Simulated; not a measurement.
# C4Tb2, PBE +U: a self-consistent calculation at fixed positions

Program: an electronic-structure code (development build), plane waves with its own PAW datasets. The cell matches entry 1528324 of the Crystallography Open Database, at 0.961 times its volume per atom.

## Input

Lengths are in Å, energies in eV and positions fractional. Keys for the starting density, mixing and convergence are left out.

```yaml
crystal:
  lattice:
    - [-3.62987314, 3.62987314, 6.1247941]
    - [1.81493657, -1.81493657, 3.06239705]
    - [1.81493657, 1.81493657, -3.06239705]
  atoms:
    - { symbol: C, position: [0.198, 0.396, 0.0] }
    - { symbol: C, position: [0.698, 0.396, 0.0] }
    - { symbol: C, position: [0.302, 0.604, 0.0] }
    - { symbol: C, position: [0.802, 0.604, 0.0] }
    - { symbol: Tb, position: [0.0, 0.0, 0.0] }
    - { symbol: Tb, position: [0.5, 0.0, 0.0] }
kpoints:
  mp_grid: { grid: [3, 6, 7], shift: [0.0, 0.0, 0.0] }
magnetization:
  spin_polarized: true
scf:
  occupations: { method: fermi_dirac }
hamiltonian:
  pseudopotentials: { kind: paw }
  xc: pbe
  hubbard:
    projectors: all-electron-ortho-atomic
    sites: [{ species: Tb, l: f, u_eff: 2.15 }]
total_charge: -1
basis:
  ecutwfc: 420
```

## Result

- Free energy: -20878.1186 eV per cell, -3479.6864 eV per atom (its zero depends on the PAW datasets)
- Energy extrapolated to zero smearing: -20878.0761 eV per cell
- Valence electrons: 55
- k-points at the start of the run: 64
- Spin: collinear
- Total spin moment of the cell: about 11.6 μB

Electrons near each atom are the smooth valence density's integral over a sphere (radii in Å: C 1.06, Tb 1.40). The spheres may overlap, only waves up to 11 Å⁻¹ are summed, and the values aren't ionic charges. The spin moments are the program's own, from other spheres that don't overlap.

| Atom | Electrons | Spin moment, μB |
|---|---|---|
| C 1 | 4.38 | -0.01 |
| C 2 | 4.38 | -0.01 |
| C 3 | 4.38 | -0.01 |
| C 4 | 4.38 | -0.01 |
| Tb 5 | 16.99 | 5.79 |
| Tb 6 | 16.99 | 5.79 |

Long-wave Fourier components of the smooth valence density, as its integral over the cell times exp(-iG·r), in electrons:

| h k l | d, Å | Re | Im |
|---|---|---|---|
| 0 1 0 | 3.123 | 15.9 | 0.00 |
| 0 1 -1 | 3.123 | 16.0 | 0.00 |
| 2 0 0 | 3.123 | 15.9 | 0.00 |
| 2 0 -1 | 3.123 | 16.0 | 0.00 |
| 2 1 -1 | 3.062 | 25.4 | 0.00 |
| 0 0 1 | 2.567 | 28.3 | 0.00 |
| 2 -1 0 | 2.567 | 28.3 | 0.00 |
| 0 2 -1 | 1.967 | 16.1 | 0.00 |
| 2 1 0 | 1.967 | 16.1 | 0.00 |
| 2 1 -2 | 1.967 | 16.1 | 0.00 |
| 4 0 -1 | 1.967 | 16.1 | 0.00 |
| 2 -1 1 | 1.815 | 17.1 | 0.00 |
| 2 -1 -1 | 1.815 | 17.1 | 0.00 |
| 2 2 -1 | 1.779 | 13.9 | 0.00 |

This state isn't known to be the ground state. An open f shell has many self-consistent states, and a run often ends in a higher one.
